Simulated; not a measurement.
# AsTeCs2H4O8, PBE: a self-consistent calculation at fixed positions

Program: an electronic-structure code (development build), plane waves with its own PAW datasets. The cell is a crystal's, with a point defect. It was generated, and needn't be a real material.

## Input

Lengths are in Å, energies in eV and positions fractional. Keys for the starting density, mixing and convergence are left out.

```yaml
crystal:
  lattice:
    - [0.001034, 5.55775, 3.940434]
    - [-0.001145, -5.55901, 3.942211]
    - [5.765287, 0.00176, -3.941404]
  atoms:
    - { symbol: As, position: [0.996434, 0.003708, 0.001702] }
    - { symbol: Te, position: [0.730877, 0.232592, 0.495848] }
    - { symbol: Cs, position: [0.476207, 0.469142, 0.995756] }
    - { symbol: Cs, position: [0.242784, 0.74037, 0.512823] }
    - { symbol: H, position: [0.013155, 0.65687, 0.930837] }
    - { symbol: H, position: [0.736393, 0.086995, 0.08045] }
    - { symbol: H, position: [0.830904, 0.963372, 0.575543] }
    - { symbol: H, position: [0.385246, 0.252078, 0.405924] }
    - { symbol: O, position: [0.216955, 0.267688, 0.236611] }
    - { symbol: O, position: [0.035877, 0.970416, 0.745183] }
    - { symbol: O, position: [0.727184, 0.287525, 0.264528] }
    - { symbol: O, position: [0.016003, 0.471588, 0.742874] }
    - { symbol: O, position: [0.015863, 0.78462, 0.039722] }
    - { symbol: O, position: [0.730621, 0.96942, 0.941043] }
    - { symbol: O, position: [0.712651, 0.967711, 0.440786] }
    - { symbol: O, position: [0.521121, 0.274167, 0.548477] }
kpoints:
  mp_grid: { grid: [3, 3, 3], shift: [0.5, 0.5, 0.5] }
magnetization:
  spin_polarized: false
scf:
  occupations: { method: fermi_dirac }
  lower_state_search: "off"
hamiltonian:
  pseudopotentials: { kind: paw }
  xc: pbe
basis:
  ecutwfc: 420
```

## Result

- Free energy: -27775.1079 eV per cell, -1735.9442 eV per atom (its zero depends on the PAW datasets)
- Energy extrapolated to zero smearing: -27775.0575 eV per cell
- Valence electrons: 101
- k-points at the start of the run: 14
- Spin: not polarised

Electrons near each atom are the smooth valence density's integral over a sphere (radii in Å: As 1.40, Te 1.40, Cs 1.40, H 0.66, O 0.95). The spheres may overlap, only waves up to 11 Å⁻¹ are summed, and the values aren't ionic charges.

| Atom | Electrons |
|---|---|
| As 1 | 16.79 |
| Te 2 | 16.68 |
| Cs 3 | 6.71 |
| Cs 4 | 6.70 |
| H 5 | 1.15 |
| H 6 | 0.95 |
| H 7 | 0.92 |
| H 8 | 0.94 |
| O 9 | 5.77 |
| O 10 | 5.64 |
| O 11 | 5.80 |
| O 12 | 5.77 |
| O 13 | 6.06 |
| O 14 | 5.99 |
| O 15 | 6.08 |
| O 16 | 6.08 |

Long-wave Fourier components of the smooth valence density, as its integral over the cell times exp(-iG·r), in electrons:

| h k l | d, Å | Re | Im |
|---|---|---|---|
| 0 0 1 | 5.765 | -0.59 | 0.47 |
| 0 1 -1 | 5.617 | 17.1 | 15.5 |
| 0 1 0 | 5.616 | 17.9 | -17.5 |
| 1 0 0 | 5.616 | 15.4 | 16.2 |
| 1 0 -1 | 5.615 | 17.4 | -17.6 |
| 1 -1 0 | 5.558 | 0.67 | -0.77 |
| 1 -1 1 | 4.002 | 33.1 | 0.21 |
| 1 -1 -1 | 4.001 | 31.9 | 0.92 |
| 1 1 -1 | 3.941 | 1.03 | -1.53 |
| 0 1 -2 | 3.300 | 17.4 | -1.20 |
| 1 0 1 | 3.299 | 19.5 | -0.74 |
| 0 1 1 | 3.299 | -0.64 | 15.6 |
| 1 0 -2 | 3.299 | 3.13 | 17.2 |
| 1 1 -2 | 3.254 | 27.3 | 23.3 |

This state isn't known to be the ground state.
